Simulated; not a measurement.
# CoS4Mo2, r2SCAN +U: a self-consistent calculation at fixed positions

Program: an electronic-structure code (development build), plane waves with its own PAW datasets. The cell is strained, with displaced atoms. It was generated, and needn't be a real material.

## Input

Lengths are in Å, energies in eV and positions fractional. Keys for the starting density, mixing and convergence are left out.

```yaml
crystal:
  lattice:
    - [-0.003327, 3.323888, -0.023959]
    - [3.73403, -1.703437, 5.243395]
    - [2.879025, 0.034847, -5.23079]
  atoms:
    - { symbol: Co, position: [0.988129, 0.986147, 0.003645], spin: 3.0 }
    - { symbol: S, position: [0.368677, 0.72727, 0.996414], spin: 0.0 }
    - { symbol: S, position: [0.639493, 0.272886, 0.945074], spin: 0.0 }
    - { symbol: S, position: [0.173977, 0.235077, 0.446981], spin: 0.0 }
    - { symbol: S, position: [0.88194, 0.742748, 0.564274], spin: 0.0 }
    - { symbol: Mo, position: [0.203661, 0.486779, 0.252276], spin: 2.0 }
    - { symbol: Mo, position: [0.802487, 0.492071, 0.666359], spin: 2.0 }
kpoints:
  mp_grid: { grid: [6, 3, 4], shift: [0.5, 0.5, 0.5] }
magnetization:
  spin_polarized: true
scf:
  occupations: { method: cold, width: 0.0404 }
hamiltonian:
  pseudopotentials: { kind: paw }
  xc: r2scan
  hubbard:
    projectors: atomic
    sites:
      - { species: Co, l: d, u_eff: 2.28 }
      - { species: Mo, l: d, u_eff: 0.56 }
basis:
  ecutwfc: 500
```

## Result

- Free energy: -18690.5736 eV per cell, -2670.0819 eV per atom (its zero depends on the PAW datasets)
- Energy extrapolated to zero smearing: -18690.5737 eV per cell
- Valence electrons: 69
- k-points at the start of the run: 36
- Spin: collinear
- Total spin moment of the cell: about 2.1 μB

Electrons near each atom are the smooth valence density's integral over a sphere (radii in Å: Co 1.39, S 1.32, Mo 1.40). The spheres may overlap, only waves up to 11 Å⁻¹ are summed, and the values aren't ionic charges. The spin moments are the program's own, from other spheres that don't overlap.

| Atom | Electrons | Spin moment, μB |
|---|---|---|
| Co 1 | 16.58 | 1.81 |
| S 2 | 5.59 | -0.02 |
| S 3 | 5.55 | 0.01 |
| S 4 | 5.71 | 0.00 |
| S 5 | 6.07 | 0.00 |
| Mo 6 | 12.83 | 0.36 |
| Mo 7 | 13.45 | -0.15 |

Long-wave Fourier components of the smooth valence density, as its integral over the cell times exp(-iG·r), in electrons:

| h k l | d, Å | Re | Im |
|---|---|---|---|
| 0 1 0 | 5.792 | -8.97 | -0.19 |
| 0 0 1 | 5.382 | 9.72 | 0.05 |
| 0 1 -1 | 5.231 | 21.7 | 1.30 |
| 0 1 1 | 3.295 | 15.0 | 2.11 |
| 1 -1 0 | 3.202 | 8.90 | -0.82 |
| 0 2 -1 | 3.191 | 7.94 | 5.03 |
| 1 0 0 | 3.187 | 17.6 | 0.40 |
| 0 1 -2 | 2.983 | 18.5 | -3.58 |
| 1 -1 1 | 2.918 | 22.1 | 2.47 |
| 0 2 0 | 2.896 | 17.3 | 3.49 |
| 1 0 -1 | 2.889 | 20.3 | -1.43 |
| 0 0 2 | 2.691 | 8.69 | -5.09 |
| 1 0 1 | 2.616 | -7.59 | -2.32 |
| 0 2 -2 | 2.615 | -4.72 | 7.21 |

This state isn't known to be the ground state.
